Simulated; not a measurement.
# Ho2Ir4, PBE: a self-consistent calculation at fixed positions

Program: an electronic-structure code (development build), plane waves with its own PAW datasets. The cell is strained, with displaced atoms. It was generated, and needn't be a real material.

## Input

Lengths are in Å, energies in eV and positions fractional. Keys for the starting density, mixing and convergence are left out.

```yaml
crystal:
  lattice:
    - [0.032504, 3.645121, 3.760766]
    - [3.744727, -0.06045, 3.85372]
    - [3.675009, 3.668358, 0.009268]
  atoms:
    - { symbol: Ho, position: [0.003064, 0.99895, 0.027475] }
    - { symbol: Ho, position: [0.279297, 0.17753, 0.250329] }
    - { symbol: Ir, position: [0.640528, 0.584936, 0.64254] }
    - { symbol: Ir, position: [0.151955, 0.61722, 0.608373] }
    - { symbol: Ir, position: [0.605172, 0.672307, 0.090978] }
    - { symbol: Ir, position: [0.586075, 0.162428, 0.623654] }
kpoints:
  mp_grid: { grid: [4, 4, 4], shift: [0.5, 0.0, 0.5] }
magnetization:
  spin_polarized: false
scf:
  occupations: { method: fermi_dirac }
  lower_state_search: "off"
hamiltonian:
  pseudopotentials: { kind: paw }
  xc: pbe
basis:
  ecutwfc: 420
```

## Result

- Free energy: -70377.7930 eV per cell, -11729.6322 eV per atom (its zero depends on the PAW datasets)
- Energy extrapolated to zero smearing: -70377.1358 eV per cell
- Valence electrons: 110
- k-points at the start of the run: 32
- Spin: not polarised

Electrons near each atom are the smooth valence density's integral over a sphere (radii in Å: Ho 1.40, Ir 1.40). The spheres may overlap, only waves up to 11 Å⁻¹ are summed, and the values aren't ionic charges.

| Atom | Electrons |
|---|---|
| Ho 1 | 19.15 |
| Ho 2 | 19.23 |
| Ir 3 | 16.26 |
| Ir 4 | 16.37 |
| Ir 5 | 16.31 |
| Ir 6 | 16.37 |

Long-wave Fourier components of the smooth valence density, as its integral over the cell times exp(-iG·r), in electrons:

| h k l | d, Å | Re | Im |
|---|---|---|---|
| 0 1 0 | 4.388 | 3.81 | 1.01 |
| 1 1 1 | 4.295 | -6.45 | -5.37 |
| 0 0 1 | 4.281 | -0.22 | 0.90 |
| 1 0 0 | 4.247 | -8.48 | -2.58 |
| 1 1 0 | 3.801 | 1.69 | -4.18 |
| 0 1 1 | 3.692 | 8.50 | -9.40 |
| 1 0 1 | 3.686 | -2.69 | -0.17 |
| 1 2 1 | 2.685 | 21.8 | 3.44 |
| 0 1 -1 | 2.676 | 24.2 | 16.9 |
| 1 -1 0 | 2.621 | 21.8 | -9.17 |
| 2 1 1 | 2.617 | 23.8 | 4.25 |
| 1 0 -1 | 2.613 | 24.1 | 4.87 |
| 1 1 2 | 2.596 | 23.2 | -1.68 |
| 1 2 0 | 2.313 | 14.0 | 16.2 |

This state isn't known to be the ground state.
